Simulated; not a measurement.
# YHg6, PBE: a self-consistent calculation at fixed positions

Program: an electronic-structure code (development build), plane waves with its own PAW datasets. The cell is a crystal's, with a point defect. It was generated, and needn't be a real material.

## Input

Lengths are in Å, energies in eV and positions fractional. Keys for the starting density, mixing and convergence are left out.

```yaml
crystal:
  lattice:
    - [3.419705, 5.811611, 0.044611]
    - [-3.247907, 5.712423, -0.035292]
    - [0.05949, 0.004006, 4.996993]
  atoms:
    - { symbol: "Y", position: [0.327921, 0.361845, 0.180982] }
    - { symbol: Hg, position: [0.867706, 0.798598, 0.296653] }
    - { symbol: Hg, position: [0.135266, 0.689588, 0.707078] }
    - { symbol: Hg, position: [0.347607, 0.823544, 0.376095] }
    - { symbol: Hg, position: [0.110247, 0.196095, 0.792877] }
    - { symbol: Hg, position: [0.876385, 0.327053, 0.230562] }
    - { symbol: Hg, position: [0.686526, 0.171638, 0.750578] }
kpoints:
  mp_grid: { grid: [3, 3, 4], shift: [0.0, 0.0, 0.5] }
magnetization:
  spin_polarized: false
scf:
  occupations: { method: fermi_dirac }
  lower_state_search: "off"
hamiltonian:
  pseudopotentials: { kind: paw }
  xc: pbe
basis:
  ecutwfc: 420
```

## Result

- Free energy: -86728.9789 eV per cell, -12389.8541 eV per atom (its zero depends on the PAW datasets)
- Energy extrapolated to zero smearing: -86728.9025 eV per cell
- Valence electrons: 131
- k-points at the start of the run: 18
- Spin: not polarised

Electrons near each atom are the smooth valence density's integral over a sphere (radii in Å: Y 1.40, Hg 1.40). The spheres may overlap, only waves up to 11 Å⁻¹ are summed, and the values aren't ionic charges.

| Atom | Electrons |
|---|---|
| Y 1 | 8.81 |
| Hg 2 | 18.61 |
| Hg 3 | 18.73 |
| Hg 4 | 18.59 |
| Hg 5 | 18.68 |
| Hg 6 | 18.64 |
| Hg 7 | 18.58 |

Long-wave Fourier components of the smooth valence density, as its integral over the cell times exp(-iG·r), in electrons:

| h k l | d, Å | Re | Im |
|---|---|---|---|
| 1 0 0 | 5.844 | 28.2 | -4.91 |
| 1 1 0 | 5.760 | 14.1 | 3.74 |
| 0 1 0 | 5.695 | 6.84 | -5.28 |
| 0 0 1 | 4.996 | -11.1 | -2.61 |
| 1 0 1 | 3.838 | 16.8 | 8.02 |
| 0 1 -1 | 3.793 | -24.2 | -32.7 |
| 1 1 1 | 3.776 | -22.6 | 10.1 |
| 1 1 -1 | 3.772 | 9.72 | -11.5 |
| 1 0 -1 | 3.758 | -9.50 | 1.47 |
| 0 1 1 | 3.719 | 12.5 | -16.1 |
| 2 1 0 | 3.371 | -20.9 | -2.33 |
| 1 -1 0 | 3.332 | -23.0 | 5.43 |
| 1 2 0 | 3.285 | -21.0 | -2.85 |
| 2 0 0 | 2.922 | -15.7 | 7.06 |

This state isn't known to be the ground state.
